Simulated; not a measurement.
# Li9Al4, PBE: a self-consistent calculation at fixed positions

Program: an electronic-structure code (development build), plane waves with its own PAW datasets. The cell is a slab in vacuum. It was generated, and needn't be a real material.

## Input

Lengths are in Å, energies in eV and positions fractional. Keys for the starting density, mixing and convergence are left out.

```yaml
crystal:
  lattice:
    - [9.398783, 0.0, 0.0]
    - [-1.146143, -4.237792, 0.0]
    - [0.0, 0.0, 17.489474]
  atoms:
    - { symbol: Li, position: [0.665751, 0.746392, 0.256419] }
    - { symbol: Li, position: [0.510003, 0.283232, 0.061268] }
    - { symbol: Al, position: [0.756039, 0.868608, 0.073302] }
    - { symbol: Al, position: [0.429271, 0.216918, 0.235373] }
    - { symbol: Li, position: [0.92653, 0.921923, 0.20248] }
    - { symbol: Li, position: [0.249819, 0.135913, 0.106969] }
    - { symbol: Li, position: [0.194089, 0.536966, 0.20148] }
    - { symbol: Li, position: [0.964104, 0.418908, 0.103571] }
    - { symbol: Al, position: [0.241629, 0.638475, 0.008713] }
    - { symbol: Al, position: [0.739391, 0.421297, 0.000412] }
    - { symbol: Li, position: [0.438301, 0.731145, 0.159838] }
    - { symbol: Li, position: [0.70568, 0.310264, 0.181923] }
    - { symbol: Li, position: [0.004947, 0.02132, 0.017977] }
kpoints:
  mp_grid: { grid: [2, 4, 1], shift: [0.5, 0.0, 0.0] }
magnetization:
  spin_polarized: false
scf:
  occupations: { method: fermi_dirac }
  lower_state_search: "off"
hamiltonian:
  pseudopotentials: { kind: paw }
  xc: pbe
basis:
  ecutwfc: 420
```

## Result

- Free energy: -3986.9647 eV per cell, -306.6896 eV per atom (its zero depends on the PAW datasets)
- Energy extrapolated to zero smearing: -3986.8350 eV per cell
- Valence electrons: 39
- k-points at the start of the run: 4
- Spin: not polarised

Electrons near each atom are the smooth valence density's integral over a sphere (radii in Å: Li 1.40, Al 1.40). The spheres may overlap, only waves up to 11 Å⁻¹ are summed, and the values aren't ionic charges.

| Atom | Electrons |
|---|---|
| Li 1 | 2.52 |
| Li 2 | 2.70 |
| Al 3 | 2.10 |
| Al 4 | 1.81 |
| Li 5 | 2.52 |
| Li 6 | 2.75 |
| Li 7 | 2.52 |
| Li 8 | 2.73 |
| Al 9 | 1.66 |
| Al 10 | 1.99 |
| Li 11 | 2.80 |
| Li 12 | 2.73 |
| Li 13 | 2.64 |

Long-wave Fourier components of the smooth valence density, as its integral over the cell times exp(-iG·r), in electrons:

| h k l | d, Å | Re | Im |
|---|---|---|---|
| 0 0 1 | 17.489 | 23.3 | -23.0 |
| 1 0 0 | 9.073 | -0.90 | 2.00 |
| 0 0 2 | 8.745 | -0.18 | -18.2 |
| 1 0 1 | 8.054 | 2.69 | 2.84 |
| 1 0 -1 | 8.054 | 0.32 | -1.64 |
| 1 0 2 | 6.296 | 3.02 | -0.68 |
| 1 0 -2 | 6.296 | 3.86 | -0.38 |
| 0 0 3 | 5.830 | -3.64 | -2.39 |
| 1 0 3 | 4.905 | -0.28 | -0.48 |
| 1 0 -3 | 4.905 | 2.80 | 2.98 |
| 2 0 0 | 4.536 | -0.90 | 0.28 |
| 2 0 1 | 4.391 | 0.47 | 1.53 |
| 2 0 -1 | 4.391 | -0.06 | -0.02 |
| 0 0 4 | 4.372 | 3.65 | 1.21 |

This state isn't known to be the ground state.
